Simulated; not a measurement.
# Dy2Ru4Si4, r2SCAN +U: a self-consistent calculation at fixed positions

Program: an electronic-structure code (development build), plane waves with its own PAW datasets. The cell is strained, with displaced atoms. It was generated, and needn't be a real material.

## Input

Lengths are in Å, energies in eV and positions fractional. Keys for the starting density, mixing and convergence are left out.

```yaml
crystal:
  lattice:
    - [-2.066514, 1.960467, 4.705106]
    - [4.177068, 0.043066, 0.000429]
    - [2.152645, 6.491377, -4.93532]
  atoms:
    - { symbol: Dy, position: [0.038754, 0.976188, 0.018579] }
    - { symbol: Dy, position: [0.487914, 0.978787, 0.471082] }
    - { symbol: Ru, position: [0.116689, 0.230914, 0.622649] }
    - { symbol: Ru, position: [0.637317, 0.187975, 0.133362] }
    - { symbol: Ru, position: [0.382539, 0.732409, 0.868352] }
    - { symbol: Ru, position: [0.850949, 0.715076, 0.381903] }
    - { symbol: Si, position: [0.017645, 0.3364, 0.334079] }
    - { symbol: Si, position: [0.496257, 0.314394, 0.819034] }
    - { symbol: Si, position: [0.461564, 0.649677, 0.178359] }
    - { symbol: Si, position: [0.964416, 0.621224, 0.673771] }
kpoints:
  mp_grid: { grid: [4, 5, 3], shift: [0.0, 0.0, 0.5] }
magnetization:
  spin_polarized: true
scf:
  occupations: { method: fermi_dirac }
hamiltonian:
  pseudopotentials: { kind: paw }
  xc: r2scan
  hubbard:
    projectors: atomic
    sites:
      - { species: Dy, l: f, u_eff: 6.93 }
      - { species: Ru, l: d, u_eff: 1.28 }
basis:
  ecutwfc: 500
```

## Result

- Free energy: -47358.8020 eV per cell, -4735.8802 eV per atom (its zero depends on the PAW datasets)
- Energy extrapolated to zero smearing: -47358.7376 eV per cell
- Valence electrons: 120
- k-points at the start of the run: 31
- Spin: collinear
- Total spin moment of the cell: about 10.5 μB

Electrons near each atom are the smooth valence density's integral over a sphere (radii in Å: Dy 1.40, Ru 1.40, Si 1.40). The spheres may overlap, only waves up to 11 Å⁻¹ are summed, and the values aren't ionic charges. The spin moments are the program's own, from other spheres that don't overlap.

| Atom | Electrons | Spin moment, μB |
|---|---|---|
| Dy 1 | 17.64 | 5.11 |
| Dy 2 | 17.67 | 5.11 |
| Ru 3 | 15.80 | -0.02 |
| Ru 4 | 15.77 | -0.02 |
| Ru 5 | 15.68 | -0.02 |
| Ru 6 | 15.78 | -0.02 |
| Si 7 | 4.26 | 0.00 |
| Si 8 | 4.26 | 0.00 |
| Si 9 | 4.34 | 0.00 |
| Si 10 | 4.05 | 0.00 |

Long-wave Fourier components of the smooth valence density, as its integral over the cell times exp(-iG·r), in electrons:

| h k l | d, Å | Re | Im |
|---|---|---|---|
| 0 0 1 | 7.877 | -1.81 | -5.15 |
| 1 0 0 | 4.943 | -1.19 | -2.59 |
| 1 0 -1 | 4.758 | -23.2 | -5.60 |
| 0 0 2 | 3.939 | 22.7 | 1.87 |
| 0 1 0 | 3.826 | 26.7 | 4.20 |
| 1 -1 -1 | 3.823 | 20.5 | -6.55 |
| 1 0 1 | 3.782 | 25.2 | -1.81 |
| 0 1 1 | 3.686 | 3.55 | -4.83 |
| 1 -1 0 | 3.627 | -2.83 | 0.16 |
| 1 0 -2 | 3.543 | 3.52 | 6.81 |
| 1 -1 -2 | 3.277 | 0.41 | -0.41 |
| 0 1 -1 | 3.240 | 2.88 | 6.18 |
| 0 1 2 | 3.000 | -10.7 | -2.09 |
| 1 -1 1 | 2.939 | -9.94 | 2.91 |

This state isn't known to be the ground state. An open f shell has many self-consistent states, and a run often ends in a higher one.
